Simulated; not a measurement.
# TiRb2Cl6, PBE +U: a self-consistent calculation at fixed positions

Program: an electronic-structure code (development build), plane waves with its own PAW datasets. The cell is strained, with displaced atoms. It was generated, and needn't be a real material.

## Input

Lengths are in Å, energies in eV and positions fractional. Keys for the starting density, mixing and convergence are left out.

```yaml
crystal:
  lattice:
    - [0.11965, 4.951885, 4.917739]
    - [5.067218, 0.043809, 4.99358]
    - [4.971815, 4.932324, 0.139211]
  atoms:
    - { symbol: Ti, position: [0.998477, 0.004061, 0.994168] }
    - { symbol: Rb, position: [0.248088, 0.250655, 0.248349] }
    - { symbol: Rb, position: [0.747566, 0.743898, 0.76001] }
    - { symbol: Cl, position: [0.761607, 0.238229, 0.232903] }
    - { symbol: Cl, position: [0.238465, 0.766787, 0.223648] }
    - { symbol: Cl, position: [0.233659, 0.765606, 0.766488] }
    - { symbol: Cl, position: [0.768262, 0.237278, 0.764077] }
    - { symbol: Cl, position: [0.237708, 0.239933, 0.76397] }
    - { symbol: Cl, position: [0.75852, 0.760475, 0.228236] }
kpoints:
  mp_grid: { grid: [3, 3, 3], shift: [0.0, 0.0, 0.5] }
magnetization:
  spin_polarized: true
scf:
  occupations: { method: cold, width: 0.1086 }
hamiltonian:
  pseudopotentials: { kind: paw }
  xc: pbe
  hubbard:
    projectors: all-electron-ortho-atomic
    sites: [{ species: Ti, l: d, u_eff: 6.06 }]
    double_counting: amf
basis:
  ecutwfc: 420
```

## Result

- Free energy: -15527.8318 eV per cell, -1725.3146 eV per atom (its zero depends on the PAW datasets)
- Energy extrapolated to zero smearing: -15527.8318 eV per cell
- Valence electrons: 72
- k-points at the start of the run: 14
- Spin: collinear, with every site's spin moment under 0.01 μB

Electrons near each atom are the smooth valence density's integral over a sphere (radii in Å: Ti 1.40, Rb 1.40, Cl 1.28). The spheres may overlap, only waves up to 11 Å⁻¹ are summed, and the values aren't ionic charges.

| Atom | Electrons |
|---|---|
| Ti 1 | 11.21 |
| Rb 2 | 7.45 |
| Rb 3 | 7.45 |
| Cl 4 | 6.24 |
| Cl 5 | 6.26 |
| Cl 6 | 6.25 |
| Cl 7 | 6.27 |
| Cl 8 | 6.25 |
| Cl 9 | 6.24 |

Eigenvalues of the Hubbard occupation matrices (spin up; spin down):

- Ti 1 3d: 0.14 0.15 0.15 0.40 0.41; 0.14 0.15 0.15 0.40 0.41

Long-wave Fourier components of the smooth valence density, as its integral over the cell times exp(-iG·r), in electrons:

| h k l | d, Å | Re | Im |
|---|---|---|---|
| 1 1 1 | 5.799 | 12.8 | 0.21 |
| 0 1 0 | 5.731 | 12.6 | -0.27 |
| 1 0 0 | 5.615 | 12.8 | 0.10 |
| 0 0 1 | 5.584 | 14.4 | 0.41 |
| 0 1 1 | 4.956 | 7.76 | 0.88 |
| 1 0 1 | 4.920 | 7.84 | 1.00 |
| 1 1 0 | 4.882 | 7.62 | -1.00 |
| 1 2 1 | 3.557 | 9.57 | -0.12 |
| 1 1 2 | 3.499 | 9.73 | 0.34 |
| 2 1 1 | 3.488 | 9.53 | 0.32 |
| 1 -1 0 | 3.484 | 9.56 | 0.20 |
| 0 1 -1 | 3.444 | 9.54 | 0.44 |
| 1 0 -1 | 3.405 | 9.42 | -0.33 |
| 1 2 2 | 3.026 | 6.27 | 0.27 |

This state isn't known to be the ground state.
